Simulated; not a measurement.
# DySe2Rb, r2SCAN: a self-consistent calculation at fixed positions

Program: an electronic-structure code (development build), plane waves with its own PAW datasets. The cell is a known structure type with other elements put in, at an estimated volume. It was generated, and needn't be a real material.

## Input

Lengths are in Å, energies in eV and positions fractional. Keys for the starting density, mixing and convergence are left out.

```yaml
crystal:
  lattice:
    - [2.112218, 3.658465, 0.0]
    - [-2.112218, 3.658465, 0.0]
    - [0.0, -2.438977, 7.937287]
  atoms:
    - { symbol: Dy, position: [0.5, 0.5, 0.5] }
    - { symbol: Se, position: [0.2312, 0.2312, 0.6936] }
    - { symbol: Se, position: [0.7688, 0.7688, 0.3064] }
    - { symbol: Rb, position: [0.0, 0.0, 0.0] }
kpoints:
  mp_grid: { grid: [5, 5, 3], shift: [0.0, 0.0, 0.5] }
magnetization:
  spin_polarized: false
scf:
  occupations: { method: fermi_dirac }
  lower_state_search: standard
hamiltonian:
  pseudopotentials: { kind: paw }
  xc: r2scan
basis:
  ecutwfc: 500
```

## Result

- Free energy: -24855.4078 eV per cell, -6213.8520 eV per atom (its zero depends on the PAW datasets)
- Energy extrapolated to zero smearing: -24855.2807 eV per cell
- Valence electrons: 61
- k-points at the start of the run: 24
- Spin: not polarised

Electrons near each atom are the smooth valence density's integral over a sphere (radii in Å: Dy 1.40, Se 1.40, Rb 1.40). The spheres may overlap, only waves up to 11 Å⁻¹ are summed, and the values aren't ionic charges.

| Atom | Electrons |
|---|---|
| Dy 1 | 17.70 |
| Se 2 | 15.15 |
| Se 3 | 15.15 |
| Rb 4 | 7.45 |

Long-wave Fourier components of the smooth valence density, as its integral over the cell times exp(-iG·r), in electrons:

| h k l | d, Å | Re | Im |
|---|---|---|---|
| 0 0 1 | 7.937 | -21.0 | 0.00 |
| 0 0 2 | 3.969 | 0.86 | 0.00 |
| 0 1 0 | 3.616 | -6.05 | 0.00 |
| 1 0 0 | 3.616 | -6.05 | 0.00 |
| 1 1 -1 | 3.616 | -6.04 | 0.00 |
| 0 1 -1 | 3.497 | -4.57 | 0.00 |
| 1 0 -1 | 3.497 | -4.57 | 0.00 |
| 1 1 0 | 3.497 | -4.55 | 0.00 |
| 0 1 1 | 3.117 | 37.3 | 0.00 |
| 1 0 1 | 3.117 | 37.3 | 0.00 |
| 1 1 -2 | 3.117 | 37.3 | 0.00 |
| 1 1 1 | 2.901 | 3.62 | 0.00 |
| 0 1 -2 | 2.901 | 3.62 | 0.00 |
| 1 0 -2 | 2.901 | 3.62 | 0.00 |

This state isn't known to be the ground state.
